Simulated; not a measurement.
# Au2MoRh, PBE: a self-consistent calculation at fixed positions

Program: an electronic-structure code (development build), plane waves with its own PAW datasets. The cell is a known structure type with other elements put in, then strained and with its atoms displaced. It was generated, and needn't be a real material.

## Input

Lengths are in Å, energies in eV and positions fractional. Keys for the starting density, mixing and convergence are left out.

```yaml
crystal:
  lattice:
    - [0.016771, 3.095402, 3.102845]
    - [3.104836, 0.004912, 3.114703]
    - [3.099714, 3.102138, 0.010034]
  atoms:
    - { symbol: Au, position: [0.260025, 0.224573, 0.326872] }
    - { symbol: Au, position: [0.831819, 0.71471, 0.730987] }
    - { symbol: Mo, position: [0.452481, 0.449394, 0.553978] }
    - { symbol: Rh, position: [0.88898, 0.049811, 0.042581] }
kpoints:
  mp_grid: { grid: [5, 5, 5], shift: [0.5, 0.5, 0.0] }
magnetization:
  spin_polarized: false
scf:
  occupations: { method: fermi_dirac }
  lower_state_search: "off"
hamiltonian:
  pseudopotentials: { kind: paw }
  xc: pbe
basis:
  ecutwfc: 420
```

## Result

- Free energy: -37652.2408 eV per cell, -9413.0602 eV per atom (its zero depends on the PAW datasets)
- Energy extrapolated to zero smearing: -37652.1781 eV per cell
- Valence electrons: 69
- k-points at the start of the run: 63
- Spin: not polarised

Electrons near each atom are the smooth valence density's integral over a sphere (radii in Å: Au 1.40, Mo 1.40, Rh 1.40). The spheres may overlap, only waves up to 11 Å⁻¹ are summed, and the values aren't ionic charges.

| Atom | Electrons |
|---|---|
| Au 1 | 18.53 |
| Au 2 | 18.51 |
| Mo 3 | 13.16 |
| Rh 4 | 16.81 |

Long-wave Fourier components of the smooth valence density, as its integral over the cell times exp(-iG·r), in electrons:

| h k l | d, Å | Re | Im |
|---|---|---|---|
| 1 1 1 | 3.589 | 6.16 | -1.86 |
| 0 1 0 | 3.582 | 2.20 | -6.79 |
| 0 0 1 | 3.574 | -4.53 | 1.21 |
| 1 0 0 | 3.564 | 6.42 | 3.46 |
| 1 1 0 | 3.104 | -6.76 | 11.1 |
| 1 0 1 | 3.096 | -3.36 | 15.1 |
| 0 1 1 | 3.094 | -5.51 | -6.41 |
| 1 2 1 | 2.199 | 27.7 | -0.07 |
| 0 1 -1 | 2.193 | 26.2 | 8.45 |
| 1 1 2 | 2.193 | 25.9 | -8.09 |
| 2 1 1 | 2.191 | 23.0 | -0.38 |
| 1 -1 0 | 2.184 | 22.9 | -0.89 |
| 1 0 -1 | 2.183 | 22.2 | 7.76 |
| 2 2 1 | 1.875 | 3.93 | -0.54 |

This state isn't known to be the ground state.
